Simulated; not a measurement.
# Bi4Cu4, a composed functional: a self-consistent calculation at fixed positions

Program: an electronic-structure code (development build), plane waves with its own PAW datasets. The cell is a slab in vacuum. It was generated, and needn't be a real material.

## Input

Lengths are in Å, energies in eV and positions fractional. Keys for the starting density, mixing and convergence are left out.

```yaml
crystal:
  lattice:
    - [5.200412, 0.0, 0.0]
    - [0.00847, 4.214317, 0.0]
    - [0.0, 0.0, 22.1587133]
  atoms:
    - { symbol: Bi, position: [0.255246, 0.510204, 0.38359628] }
    - { symbol: Bi, position: [0.761354, 0.47581, 0.61640372] }
    - { symbol: Cu, position: [0.273972, 0.9721, 0.47444553] }
    - { symbol: Cu, position: [0.762905, 0.020121, 0.52762743] }
    - { symbol: Bi, position: [0.223935, 0.071084, 0.59365998] }
    - { symbol: Bi, position: [0.752481, 0.983896, 0.40560591] }
    - { symbol: Cu, position: [0.010026, 0.491377, 0.49847213] }
    - { symbol: Cu, position: [0.50133, 0.49264, 0.5036724] }
kpoints:
  mp_grid: { grid: [4, 4, 1], shift: [0.0, 0.0, 0.0] }
magnetization:
  spin_polarized: false
scf:
  occupations: { method: fermi_dirac }
  lower_state_search: "off"
hamiltonian:
  pseudopotentials: { kind: paw }
  xc: { exchange: r2scan, correlation: pbe }
efield:
  axis: 3
  dipole_correction: true
basis:
  ecutwfc: 500
```

## Result

- Free energy: -76157.9375 eV per cell, -9519.7422 eV per atom (its zero depends on the PAW datasets)
- Energy extrapolated to zero smearing: -76157.8956 eV per cell
- Valence electrons: 136
- k-points at the start of the run: 10
- Spin: not polarised

Electrons near each atom are the smooth valence density's integral over a sphere (radii in Å: Bi 1.40, Cu 1.40). The spheres may overlap, only waves up to 11 Å⁻¹ are summed, and the values aren't ionic charges.

| Atom | Electrons |
|---|---|
| Bi 1 | 12.77 |
| Bi 2 | 12.81 |
| Cu 3 | 18.65 |
| Cu 4 | 18.66 |
| Bi 5 | 12.82 |
| Bi 6 | 12.77 |
| Cu 7 | 18.62 |
| Cu 8 | 18.62 |

Long-wave Fourier components of the smooth valence density, as the integral over the cell of the density times exp(-iG·r), in electrons:

| h k l | d, Å | Re | Im |
|---|---|---|---|
| 0 0 1 | 22.159 | -122 | 0.44 |
| 0 0 2 | 11.079 | 86.0 | -0.91 |
| 0 0 3 | 7.386 | -47.0 | 1.39 |
| 0 0 4 | 5.540 | 21.2 | -1.81 |
| 1 0 0 | 5.200 | 1.32 | -0.67 |
| 1 0 1 | 5.063 | -9.16 | 2.62 |
| 1 0 -1 | 5.063 | 7.45 | -1.09 |
| 1 0 2 | 4.708 | 12.4 | -3.84 |
| 1 0 -2 | 4.708 | -13.0 | 1.87 |
| 0 0 5 | 4.432 | -15.4 | 2.09 |
| 1 0 3 | 4.252 | -10.7 | 3.87 |
| 1 0 -3 | 4.252 | 14.0 | -1.37 |
| 0 1 0 | 4.214 | -1.33 | -5.24 |
| 0 1 1 | 4.140 | 5.20 | 3.89 |

This state isn't known to be the ground state.
